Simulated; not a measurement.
# Mn2Tm2As2, PBE +U: a self-consistent calculation at fixed positions

Program: an electronic-structure code (development build), plane waves with its own PAW datasets. The cell is a known structure type with other elements put in, at an estimated volume. It was generated, and needn't be a real material.

## Input

Lengths are in Å, energies in eV and positions fractional. Keys for the starting density, mixing and convergence are left out.

```yaml
crystal:
  lattice:
    - [4.30819799, 0.0, 0.0]
    - [0.0, 4.30819799, 0.0]
    - [0.0, 0.0, 7.36310185]
  atoms:
    - { symbol: Mn, position: [0.0, 0.0, 0.0], spin: 4.5 }
    - { symbol: Mn, position: [0.5, 0.5, 0.0], spin: -4.5 }
    - { symbol: Tm, position: [0.5, 0.0, 0.6665], spin: 2.0 }
    - { symbol: Tm, position: [0.0, 0.5, 0.3335], spin: -2.0 }
    - { symbol: As, position: [0.5, 0.0, 0.2056] }
    - { symbol: As, position: [0.0, 0.5, 0.7944] }
kpoints:
  mp_grid: { grid: [4, 4, 3], shift: [0.0, 0.0, 0.0] }
magnetization:
  spin_polarized: true
scf:
  occupations: { method: fermi_dirac }
hamiltonian:
  pseudopotentials: { kind: paw }
  xc: pbe
  hubbard:
    projectors: atomic
    sites:
      - { species: Mn, l: d, u_eff: 3.59 }
      - { species: Tm, l: f, u_eff: 3.8 }
basis:
  ecutwfc: 420
```

## Result

- Free energy: -43332.2256 eV per cell, -7222.0376 eV per atom (its zero depends on the PAW datasets)
- Energy extrapolated to zero smearing: -43332.1653 eV per cell
- Valence electrons: 106
- k-points at the start of the run: 26 (the crystal's symmetry wasn't imposed)
- Spin: collinear
- Total spin moment of the cell: about 0.0 μB

Electrons near each atom are the smooth valence density's integral over a sphere (radii in Å: Mn 1.40, Tm 1.40, As 1.40). The spheres may overlap, only waves up to 11 Å⁻¹ are summed, and the values aren't ionic charges. The spin moments are the program's own, from other spheres that don't overlap.

| Atom | Electrons | Spin moment, μB |
|---|---|---|
| Mn 1 | 14.22 | 3.83 |
| Mn 2 | 14.22 | -3.83 |
| Tm 3 | 20.86 | 1.07 |
| Tm 4 | 20.86 | -1.07 |
| As 5 | 14.20 | -0.01 |
| As 6 | 14.20 | 0.01 |

Long-wave Fourier components of the smooth valence density, as its integral over the cell times exp(-iG·r), in electrons:

| h k l | d, Å | Re | Im |
|---|---|---|---|
| 0 0 1 | 7.363 | 14.3 | 0.00 |
| 0 1 1 | 3.719 | 0.00 | 8.51 |
| 0 1 -1 | 3.719 | 0.00 | -8.51 |
| 1 0 1 | 3.719 | 0.00 | -8.54 |
| 1 0 -1 | 3.719 | 0.00 | 8.54 |
| 0 0 2 | 3.682 | -13.8 | 0.00 |
| 1 1 0 | 3.046 | -31.4 | 0.00 |
| 1 -1 0 | 3.046 | -31.4 | 0.00 |
| 1 1 1 | 2.815 | 30.0 | 0.00 |
| 1 1 -1 | 2.815 | 30.0 | 0.00 |
| 1 -1 1 | 2.815 | 30.0 | 0.00 |
| 1 -1 -1 | 2.815 | 30.0 | 0.00 |
| 0 1 2 | 2.799 | 0.00 | -36.6 |
| 0 1 -2 | 2.799 | 0.00 | 36.6 |

This state isn't known to be the ground state. An open f shell has many self-consistent states, and a run often ends in a higher one.
